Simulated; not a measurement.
# ICsS2, a composed functional: a self-consistent calculation at fixed positions

Program: an electronic-structure code (development build), plane waves with its own PAW datasets. The cell is a known structure type with other elements put in, at an estimated volume. It was generated, and needn't be a real material.

## Input

Lengths are in Å, energies in eV and positions fractional. Keys for the starting density, mixing and convergence are left out.

```yaml
crystal:
  lattice:
    - [5.298498, 0.0, 0.0]
    - [1.753852, 4.99981, 0.0]
    - [1.753852, 1.243398, 4.842734]
  atoms:
    - { symbol: I, position: [0.5, 0.5, 0.5] }
    - { symbol: Cs, position: [0.0, 0.0, 0.0] }
    - { symbol: S, position: [0.2913, 0.2913, 0.2913] }
    - { symbol: S, position: [0.7087, 0.7087, 0.7087] }
kpoints:
  mp_grid: { grid: [2, 2, 2], shift: [0, 0, 0] }
magnetization:
  spin_polarized: false
scf:
  occupations: { method: fermi_dirac, width: 0.016 }
hamiltonian:
  pseudopotentials: { kind: paw }
  xc:
    exchange: hjs_pbesol
    correlation: pbesol
    exx: { coeff: 0.187, omega: 0.259 }
basis:
  ecutwfc: 420
```

## Result

The hybrid ran on the mesh above. Its free energy and density were then corrected to a 4×4×4 mesh, by adding the change that a PBEsol run showed between the two meshes.

- Free energy: -14836.1937 eV per cell, -3709.0484 eV per atom (its zero depends on the PAW datasets)
- Valence electrons: 38
- k-points at the start of the run: 4
- Spin: not polarised

Electrons near each atom are the smooth valence density's integral over a sphere (radii in Å: I 1.40, Cs 1.40, S 1.32). The spheres may overlap, only waves up to 11 Å⁻¹ are summed, and the values aren't ionic charges.

| Atom | Electrons |
|---|---|
| I 1 | 14.95 |
| Cs 2 | 6.70 |
| S 3 | 5.13 |
| S 4 | 5.13 |

Long-wave Fourier components of the smooth valence density, as its integral over the cell times exp(-iG·r), in electrons:

| h k l | d, Å | Re | Im |
|---|---|---|---|
| 0 0 1 | 4.843 | -10.0 | 0.00 |
| 0 1 0 | 4.843 | -10.0 | 0.00 |
| 1 0 0 | 4.843 | -10.0 | 0.00 |
| 0 1 1 | 3.951 | 10.2 | 0.00 |
| 1 0 1 | 3.951 | 10.2 | 0.00 |
| 1 1 0 | 3.951 | 10.2 | 0.00 |
| 1 1 1 | 3.944 | -2.22 | 0.00 |
| 0 1 -1 | 3.064 | 18.6 | 0.00 |
| 1 0 -1 | 3.064 | 18.6 | 0.00 |
| 1 -1 0 | 3.064 | 18.6 | 0.00 |
| 1 1 -1 | 2.590 | -7.62 | 0.00 |
| 1 -1 1 | 2.590 | -7.62 | 0.00 |
| 1 -1 -1 | 2.590 | -7.62 | 0.00 |
| 2 1 1 | 2.584 | 12.7 | 0.00 |

This state isn't known to be the ground state.
